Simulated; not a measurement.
# Br6TeF2, RPBE with spin-orbit coupling: a self-consistent calculation at fixed positions

Program: an electronic-structure code (development build), plane waves with its own PAW datasets. The cell is a known structure type with other elements put in, at an estimated volume. It was generated, and needn't be a real material.

## Input

Lengths are in Å, energies in eV and positions fractional. Keys for the starting density, mixing and convergence are left out.

```yaml
crystal:
  lattice:
    - [0.0, 4.941542, 4.941542]
    - [4.941542, 0.0, 4.941542]
    - [4.941542, 4.941542, 0.0]
  atoms:
    - { symbol: Br, position: [0.7514, 0.2486, 0.2486] }
    - { symbol: Br, position: [0.2486, 0.7514, 0.2486] }
    - { symbol: Br, position: [0.2486, 0.7514, 0.7514] }
    - { symbol: Br, position: [0.7514, 0.2486, 0.7514] }
    - { symbol: Br, position: [0.2486, 0.2486, 0.7514] }
    - { symbol: Br, position: [0.7514, 0.7514, 0.2486] }
    - { symbol: Te, position: [0.0, 0.0, 0.0] }
    - { symbol: F, position: [0.25, 0.25, 0.25] }
    - { symbol: F, position: [0.75, 0.75, 0.75] }
kpoints:
  mp_grid: { grid: [3, 3, 3], shift: [0.0, 0.0, 0.0] }
magnetization:
  noncollinear: true
  spin_orbit: true
scf:
  occupations: { method: fermi_dirac }
hamiltonian:
  pseudopotentials: { kind: paw_fr }
  xc: rpbe
basis:
  ecutwfc: 420
```

## Result

- Free energy: -25344.6730 eV per cell, -2816.0748 eV per atom (its zero depends on the PAW datasets)
- Energy extrapolated to zero smearing: -25344.4436 eV per cell
- Valence electrons: 72
- k-points at the start of the run: 4
- Spin: spinor wavefunctions, with every site's spin moment under 0.01 μB

Electrons near each atom are the smooth valence density's integral over a sphere (radii in Å: Br 1.40, Te 1.40, F 0.96). The spheres may overlap, only waves up to 11 Å⁻¹ are summed, and the values aren't ionic charges.

| Atom | Electrons |
|---|---|
| Br 1 | 6.03 |
| Br 2 | 6.03 |
| Br 3 | 6.03 |
| Br 4 | 6.03 |
| Br 5 | 6.03 |
| Br 6 | 6.03 |
| Te 7 | 14.33 |
| F 8 | 6.47 |
| F 9 | 6.47 |

Long-wave Fourier components of the smooth valence density, as its integral over the cell times exp(-iG·r), in electrons:

| h k l | d, Å | Re | Im |
|---|---|---|---|
| 1 1 1 | 5.706 | 13.6 | 0.00 |
| 0 0 1 | 5.706 | 13.6 | 0.00 |
| 0 1 0 | 5.706 | 13.6 | 0.00 |
| 1 0 0 | 5.706 | 13.6 | 0.00 |
| 0 1 1 | 4.941 | 9.06 | 0.00 |
| 1 0 1 | 4.941 | 9.06 | 0.00 |
| 1 1 0 | 4.941 | 9.06 | 0.00 |
| 1 2 1 | 3.494 | 14.8 | 0.00 |
| 2 1 1 | 3.494 | 14.8 | 0.00 |
| 0 1 -1 | 3.494 | 14.8 | 0.00 |
| 1 0 -1 | 3.494 | 14.8 | 0.00 |
| 1 1 2 | 3.494 | 14.8 | 0.00 |
| 1 -1 0 | 3.494 | 14.8 | 0.00 |
| 0 1 2 | 2.980 | 9.15 | 0.00 |

This state isn't known to be the ground state.
